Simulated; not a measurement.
# Ru2Hf2, a composed functional: a self-consistent calculation at fixed positions

Program: an electronic-structure code (development build), plane waves with its own PAW datasets. The cell is strained, with displaced atoms. It was generated, and needn't be a real material.

## Input

Lengths are in Å, energies in eV and positions fractional. Keys for the starting density, mixing and convergence are left out.

```yaml
crystal:
  lattice:
    - [6.545001, 0.004166, -0.001397]
    - [0.002083, 3.27238, -0.001133]
    - [-0.000698, -0.001133, 3.270936]
  atoms:
    - { symbol: Ru, position: [0.236372, 0.527272, 0.490349], spin: 2.0 }
    - { symbol: Ru, position: [0.75693, 0.4621, 0.510639], spin: 2.0 }
    - { symbol: Hf, position: [0.99946, 0.976589, 0.952997], spin: 0.0 }
    - { symbol: Hf, position: [0.480259, 0.993658, 0.97495], spin: 0.0 }
kpoints:
  mp_grid: { grid: [2, 3, 3], shift: [0, 0, 0] }
magnetization:
  spin_polarized: true
scf:
  occupations: { method: fermi_dirac }
hamiltonian:
  pseudopotentials: { kind: paw }
  xc:
    exchange: pbe
    correlation: pbe
    exx: { coeff: 0.426, omega: 0.26 }
basis:
  ecutwfc: 420
```

## Result

The hybrid ran on the mesh above. Its free energy and density were then corrected to a 3×6×6 mesh, by adding the change that a PBE run showed between the two meshes.

- Free energy: -43211.2414 eV per cell, -10802.8103 eV per atom (its zero depends on the PAW datasets)
- Valence electrons: 84
- k-points at the start of the run: 10
- Spin: collinear, with every site's spin moment under 0.01 μB

Electrons near each atom are the smooth valence density's integral over a sphere (radii in Å: Ru 1.40, Hf 1.40). The spheres may overlap, only waves up to 11 Å⁻¹ are summed, and the values aren't ionic charges.

| Atom | Electrons |
|---|---|
| Ru 1 | 15.37 |
| Ru 2 | 15.22 |
| Hf 3 | 24.06 |
| Hf 4 | 23.89 |

Long-wave Fourier components of the smooth valence density, as its integral over the cell times exp(-iG·r), in electrons:

| h k l | d, Å | Re | Im |
|---|---|---|---|
| 1 0 0 | 6.545 | 2.06 | -2.76 |
| 2 0 0 | 3.272 | 15.3 | 3.77 |
| 0 1 0 | 3.272 | 15.9 | 2.75 |
| 0 0 1 | 3.271 | 14.7 | 8.31 |
| 1 1 0 | 2.928 | 2.75 | -0.06 |
| 1 0 -1 | 2.926 | -0.70 | -4.32 |
| 1 -1 0 | 2.925 | -5.16 | -3.79 |
| 1 0 1 | 2.925 | -2.49 | 0.27 |
| 2 1 0 | 2.315 | 41.6 | 7.21 |
| 0 1 -1 | 2.314 | 41.7 | -3.23 |
| 2 0 -1 | 2.314 | 41.8 | -2.09 |
| 2 0 1 | 2.313 | 40.4 | 10.3 |
| 0 1 1 | 2.313 | 40.7 | 9.20 |
| 2 -1 0 | 2.312 | 41.2 | 1.07 |

This state isn't known to be the ground state.
